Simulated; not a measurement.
# Ga8Mn4Co4K2Ge4Al4, r2SCAN: a self-consistent calculation at fixed positions

Program: an electronic-structure code (development build), plane waves with its own PAW datasets. The cell is a stack of two films. It was generated, and needn't be a real material.

## Input

Lengths are in Å, energies in eV and positions fractional. Keys for the starting density, mixing and convergence are left out.

```yaml
crystal:
  lattice:
    - [4.161536, -0.000453, 0.003394]
    - [2.08116, -3.616421, 0.008817]
    - [0.023127, -0.056012, 28.567295]
  atoms:
    - { symbol: Ga, position: [0.552224, 0.171544, 0.098981] }
    - { symbol: Ga, position: [0.809812, 0.534478, 0.21881] }
    - { symbol: Ga, position: [0.251823, 0.772343, 0.322448] }
    - { symbol: Ga, position: [0.50054, 0.175584, 0.439497] }
    - { symbol: Ga, position: [0.852583, 0.480344, 0.048712] }
    - { symbol: Ga, position: [0.164318, 0.808632, 0.153053] }
    - { symbol: Ga, position: [0.537217, 0.114827, 0.271391] }
    - { symbol: Ga, position: [0.866923, 0.465348, 0.391209] }
    - { symbol: Mn, position: [0.471713, 0.194353, 0.016071] }
    - { symbol: Mn, position: [0.825753, 0.531382, 0.130316] }
    - { symbol: Mn, position: [0.211753, 0.778496, 0.238261] }
    - { symbol: Mn, position: [0.572304, 0.111711, 0.356557] }
    - { symbol: Co, position: [0.172111, 0.833878, 0.070844] }
    - { symbol: Co, position: [0.573457, 0.16979, 0.183313] }
    - { symbol: Co, position: [0.921561, 0.430252, 0.2998] }
    - { symbol: Co, position: [0.205642, 0.808302, 0.416189] }
    - { symbol: K, position: [0.382896, 0.84851, 0.590887] }
    - { symbol: K, position: [0.395883, 0.820903, 0.859172] }
    - { symbol: Ge, position: [0.7245, 0.164277, 0.663324] }
    - { symbol: Ge, position: [0.676968, 0.167769, 0.929115] }
    - { symbol: Ge, position: [0.095005, 0.464284, 0.518846] }
    - { symbol: Ge, position: [0.036172, 0.521325, 0.781896] }
    - { symbol: Al, position: [0.711061, 0.135577, 0.49785] }
    - { symbol: Al, position: [0.74882, 0.149548, 0.761068] }
    - { symbol: Al, position: [0.047407, 0.463087, 0.690203] }
    - { symbol: Al, position: [0.016841, 0.538939, 0.960773] }
kpoints:
  mp_grid: { grid: [5, 5, 1], shift: [0.0, 0.5, 0.5] }
magnetization:
  spin_polarized: false
scf:
  occupations: { method: fermi_dirac }
  lower_state_search: "off"
hamiltonian:
  pseudopotentials: { kind: paw }
  xc: r2scan
basis:
  ecutwfc: 500
```

## Result

- Free energy: -88914.1725 eV per cell, -3419.7759 eV per atom (its zero depends on the PAW datasets)
- Energy extrapolated to zero smearing: -88913.7505 eV per cell
- Valence electrons: 318
- k-points at the start of the run: 13
- Spin: not polarised

Electrons near each atom are the smooth valence density's integral over a sphere (radii in Å: Ga 1.40, Mn 1.40, Co 1.39, K 1.40, Ge 1.40, Al 1.40). The spheres may overlap, only waves up to 11 Å⁻¹ are summed, and the values aren't ionic charges.

| Atom | Electrons |
|---|---|
| Ga 1 | 12.64 |
| Ga 2 | 12.68 |
| Ga 3 | 12.49 |
| Ga 4 | 12.78 |
| Ga 5 | 12.59 |
| Ga 6 | 12.67 |
| Ga 7 | 12.55 |
| Ga 8 | 12.38 |
| Mn 9 | 14.63 |
| Mn 10 | 14.95 |
| Mn 11 | 14.99 |
| Mn 12 | 14.79 |
| Co 13 | 16.95 |
| Co 14 | 16.99 |
| Co 15 | 17.01 |
| Co 16 | 16.81 |
| K 17 | 7.94 |
| K 18 | 7.93 |
| Ge 19 | 13.13 |
| Ge 20 | 13.07 |
| Ge 21 | 13.13 |
| Ge 22 | 13.22 |
| Al 23 | 2.93 |
| Al 24 | 2.10 |
| Al 25 | 2.13 |
| Al 26 | 2.24 |

Long-wave Fourier components of the smooth valence density, as its integral over the cell times exp(-iG·r), in electrons:

| h k l | d, Å | Re | Im |
|---|---|---|---|
| 0 0 1 | 28.567 | 14.0 | -107 |
| 0 0 2 | 14.284 | -15.1 | -6.96 |
| 0 0 3 | 9.522 | 7.99 | -28.4 |
| 0 0 4 | 7.142 | -13.6 | -7.62 |
| 0 0 5 | 5.713 | 2.12 | -13.3 |
| 0 0 6 | 4.761 | -15.1 | -1.58 |
| 0 0 7 | 4.081 | -13.7 | 4.61 |
| 0 1 0 | 3.616 | -3.18 | -15.0 |
| 1 1 0 | 3.607 | 0.56 | 28.4 |
| 1 0 0 | 3.607 | -6.04 | 6.74 |
| 0 1 1 | 3.589 | 11.3 | -3.52 |
| 0 1 -1 | 3.586 | -4.63 | -4.48 |
| 1 1 1 | 3.580 | 5.59 | 0.56 |
| 1 0 -1 | 3.579 | -7.09 | 10.5 |

This state isn't known to be the ground state.
